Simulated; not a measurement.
# Ga2Pt2Mn2, a composed functional: a self-consistent calculation at fixed positions

Program: an electronic-structure code (development build), plane waves with its own PAW datasets. The cell is strained, with displaced atoms. It was generated, and needn't be a real material.

## Input

Lengths are in Å, energies in eV and positions fractional. Keys for the starting density, mixing and convergence are left out.

```yaml
crystal:
  lattice:
    - [4.340182, 0.010237, -0.023965]
    - [-2.161226, 3.726122, 0.026187]
    - [-0.030875, 0.021132, 5.617556]
  atoms:
    - { symbol: Ga, position: [0.323532, 0.63848, 0.748872], spin: 0.0 }
    - { symbol: Ga, position: [0.666918, 0.289733, 0.259576], spin: 0.0 }
    - { symbol: Pt, position: [0.308668, 0.661801, 0.264659], spin: 0.0 }
    - { symbol: Pt, position: [0.644698, 0.331539, 0.741297], spin: 0.0 }
    - { symbol: Mn, position: [0.988501, 0.984757, 0.998818], spin: 4.5 }
    - { symbol: Mn, position: [0.998798, 0.001203, 0.511344], spin: 4.5 }
kpoints:
  mp_grid: { grid: [3, 3, 2], shift: [0, 0, 0] }
magnetization:
  spin_polarized: true
scf:
  occupations: { method: fermi_dirac }
hamiltonian:
  pseudopotentials: { kind: paw }
  xc:
    exchange: pbe
    correlation: pbe
    exx: { coeff: 0.491, omega: 0.158 }
basis:
  ecutwfc: 420
```

## Result

The hybrid ran on the mesh above. Its free energy and density were then corrected to a 5×5×3 mesh, by adding the change that a PBE run showed between the two meshes.

- Free energy: -40424.2527 eV per cell, -6737.3755 eV per atom (its zero depends on the PAW datasets)
- Valence electrons: 92
- k-points at the start of the run: 10
- Spin: collinear
- Total spin moment of the cell: about 8.4 μB

Electrons near each atom are the smooth valence density's integral over a sphere (radii in Å: Ga 1.40, Pt 1.40, Mn 1.40). The spheres may overlap, only waves up to 11 Å⁻¹ are summed, and the values aren't ionic charges. The spin moments are the program's own, from other spheres that don't overlap.

| Atom | Electrons | Spin moment, μB |
|---|---|---|
| Ga 1 | 12.40 | -0.08 |
| Ga 2 | 12.40 | -0.06 |
| Pt 3 | 17.27 | 0.07 |
| Pt 4 | 17.31 | 0.10 |
| Mn 5 | 14.02 | 4.46 |
| Mn 6 | 14.16 | 4.41 |

Long-wave Fourier components of the smooth valence density, as the integral over the cell of the density times exp(-iG·r), in electrons:

| h k l | d, Å | Re | Im |
|---|---|---|---|
| 0 0 1 | 5.617 | -3.02 | 1.13 |
| 1 0 0 | 3.759 | 0.97 | -1.26 |
| 1 -1 0 | 3.744 | -0.92 | 0.50 |
| 0 1 0 | 3.731 | 0.96 | -1.31 |
| 1 -1 -1 | 3.135 | -3.20 | -6.65 |
| 1 0 -1 | 3.133 | 4.24 | 2.34 |
| 0 1 1 | 3.119 | 4.41 | -1.26 |
| 1 0 1 | 3.116 | -2.08 | -0.84 |
| 0 1 -1 | 3.097 | -2.34 | 3.72 |
| 1 -1 1 | 3.096 | 5.70 | 5.92 |
| 0 0 2 | 2.809 | -18.1 | 0.42 |
| 1 -1 -2 | 2.261 | 33.9 | 1.46 |
| 1 0 -2 | 2.256 | 30.2 | 3.45 |
| 0 1 2 | 2.252 | 30.2 | 0.92 |

This state isn't known to be the ground state. The atoms' spin moments are those before the correction to the finer mesh.
